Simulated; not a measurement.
# O6Ca2I2, a composed functional: a self-consistent calculation at fixed positions

Program: an electronic-structure code (development build), plane waves with its own PAW datasets. The cell is a known structure type with other elements put in, at an estimated volume. It was generated, and needn't be a real material.

## Input

Lengths are in Å, energies in eV and positions fractional. Keys for the starting density, mixing and convergence are left out.

```yaml
crystal:
  lattice:
    - [5.730373, 0.0, 0.0]
    - [-2.865187, 4.962652, 0.0]
    - [0.0, 0.0, 5.408183]
  atoms:
    - { symbol: O, position: [0.3425, 0.094, 0.9152] }
    - { symbol: O, position: [0.2485, 0.3425, 0.4152] }
    - { symbol: O, position: [0.906, 0.2485, 0.9152] }
    - { symbol: O, position: [0.6575, 0.906, 0.4152] }
    - { symbol: O, position: [0.7515, 0.6575, 0.9152] }
    - { symbol: O, position: [0.094, 0.7515, 0.4152] }
    - { symbol: Ca, position: [0.0, 0.0, 0.661] }
    - { symbol: Ca, position: [0.0, 0.0, 0.161] }
    - { symbol: I, position: [0.3333, 0.6667, 0.25] }
    - { symbol: I, position: [0.6666, 0.3333, 0.75] }
kpoints:
  mp_grid: { grid: [4, 4, 4], shift: [0.0, 0.0, 0.5] }
magnetization:
  spin_polarized: false
scf:
  occupations: { method: fermi_dirac, width: 0.0196 }
  lower_state_search: "off"
hamiltonian:
  pseudopotentials: { kind: paw }
  xc: { exchange: rpbe, correlation: lyp }
basis:
  ecutwfc: 420
```

## Result

- Free energy: -22093.0378 eV per cell, -2209.3038 eV per atom (its zero depends on the PAW datasets)
- Energy extrapolated to zero smearing: -22093.0350 eV per cell
- Valence electrons: 90
- k-points at the start of the run: 32
- Spin: not polarised

Electrons near each atom are the smooth valence density's integral over a sphere (radii in Å: O 0.95, Ca 1.40, I 1.40). The spheres may overlap, only waves up to 11 Å⁻¹ are summed, and the values aren't ionic charges.

| Atom | Electrons |
|---|---|
| O 1 | 5.77 |
| O 2 | 5.77 |
| O 3 | 5.77 |
| O 4 | 5.77 |
| O 5 | 5.77 |
| O 6 | 5.77 |
| Ca 7 | 9.00 |
| Ca 8 | 9.00 |
| I 9 | 15.66 |
| I 10 | 15.66 |

Long-wave Fourier components of the smooth valence density, as its integral over the cell times exp(-iG·r), in electrons:

| h k l | d, Å | Re | Im |
|---|---|---|---|
| 0 1 0 | 4.963 | 5.24 | 0.00 |
| 1 -1 0 | 4.963 | 5.23 | 0.00 |
| 1 0 0 | 4.963 | 5.23 | 0.00 |
| 0 1 1 | 3.656 | 23.4 | -6.02 |
| 0 1 -1 | 3.656 | -23.4 | -6.02 |
| 1 -1 1 | 3.656 | 23.4 | -6.01 |
| 1 -1 -1 | 3.656 | -23.4 | -6.03 |
| 1 0 1 | 3.656 | -23.4 | 6.01 |
| 1 0 -1 | 3.656 | 23.4 | 6.03 |
| 1 -2 0 | 2.865 | 19.4 | 0.01 |
| 1 1 0 | 2.865 | 19.4 | 0.01 |
| 2 -1 0 | 2.865 | 19.4 | 0.01 |
| 0 0 2 | 2.704 | -10.5 | 12.2 |
| 1 -2 1 | 2.532 | 7.11 | -12.0 |

This state isn't known to be the ground state.
